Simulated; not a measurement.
# Rb2Li2Cr2H8, r2SCAN: a self-consistent calculation at fixed positions

Program: an electronic-structure code (development build), plane waves with its own PAW datasets. The cell is a known structure type with other elements put in, then strained and with its atoms displaced. It was generated, and needn't be a real material.

## Input

Lengths are in Å, energies in eV and positions fractional. Keys for the starting density, mixing and convergence are left out.

```yaml
crystal:
  lattice:
    - [5.199709, 0.070907, -0.104637]
    - [-2.538447, 4.652752, 0.130585]
    - [-0.177717, 0.153493, 9.151759]
  atoms:
    - { symbol: Rb, position: [0.99786, 0.011309, 0.99367] }
    - { symbol: Rb, position: [0.017776, 0.036318, 0.505211] }
    - { symbol: Li, position: [0.346889, 0.635861, 0.187269] }
    - { symbol: Li, position: [0.623748, 0.317404, 0.684413] }
    - { symbol: Cr, position: [0.357044, 0.645593, 0.78489] }
    - { symbol: Cr, position: [0.689247, 0.356093, 0.291811] }
    - { symbol: H, position: [0.33872, 0.684695, 0.976829] }
    - { symbol: H, position: [0.694219, 0.332509, 0.469541] }
    - { symbol: H, position: [0.378455, 0.331524, 0.249202] }
    - { symbol: H, position: [0.60701, 0.016643, 0.228817] }
    - { symbol: H, position: [0.969931, 0.644056, 0.245953] }
    - { symbol: H, position: [0.324722, 0.360226, 0.746266] }
    - { symbol: H, position: [0.013505, 0.668074, 0.740581] }
    - { symbol: H, position: [0.589349, 0.93713, 0.721896] }
kpoints:
  mp_grid: { grid: [4, 4, 2], shift: [0.0, 0.0, 0.5] }
magnetization:
  spin_polarized: false
scf:
  occupations: { method: fermi_dirac }
  lower_state_search: "off"
hamiltonian:
  pseudopotentials: { kind: paw }
  xc: r2scan
basis:
  ecutwfc: 500
```

## Result

- Free energy: -13855.0092 eV per cell, -989.6435 eV per atom (its zero depends on the PAW datasets)
- Energy extrapolated to zero smearing: -13854.9260 eV per cell
- Valence electrons: 60
- k-points at the start of the run: 16
- Spin: not polarised

Electrons near each atom are the smooth valence density's integral over a sphere (radii in Å: Rb 1.40, Li 1.40, Cr 1.40, H 0.66). The spheres may overlap, only waves up to 11 Å⁻¹ are summed, and the values aren't ionic charges.

| Atom | Electrons |
|---|---|
| Rb 1 | 7.46 |
| Rb 2 | 7.47 |
| Li 3 | 2.72 |
| Li 4 | 2.66 |
| Cr 5 | 13.53 |
| Cr 6 | 13.55 |
| H 7 | 0.67 |
| H 8 | 0.72 |
| H 9 | 0.74 |
| H 10 | 0.68 |
| H 11 | 0.72 |
| H 12 | 0.79 |
| H 13 | 0.64 |
| H 14 | 0.75 |

Long-wave Fourier components of the smooth valence density, as its integral over the cell times exp(-iG·r), in electrons:

| h k l | d, Å | Re | Im |
|---|---|---|---|
| 0 0 1 | 9.142 | -0.69 | 0.64 |
| 0 1 0 | 4.685 | -5.52 | -1.76 |
| 1 0 0 | 4.598 | -3.70 | 0.60 |
| 0 0 2 | 4.571 | -15.1 | 7.23 |
| 1 -1 0 | 4.491 | 0.74 | 2.13 |
| 0 1 1 | 4.229 | -14.3 | 8.99 |
| 1 0 -1 | 4.139 | -16.6 | -4.42 |
| 1 -1 -1 | 4.115 | 18.1 | 4.54 |
| 0 1 -1 | 4.112 | 14.8 | 7.18 |
| 1 0 1 | 4.077 | 15.6 | -9.14 |
| 1 -1 1 | 3.952 | -15.7 | 10.7 |
| 0 1 2 | 3.329 | 21.7 | -6.53 |
| 1 -1 -2 | 3.289 | 15.2 | 2.64 |
| 1 0 -2 | 3.273 | 20.9 | 1.76 |

This state isn't known to be the ground state.
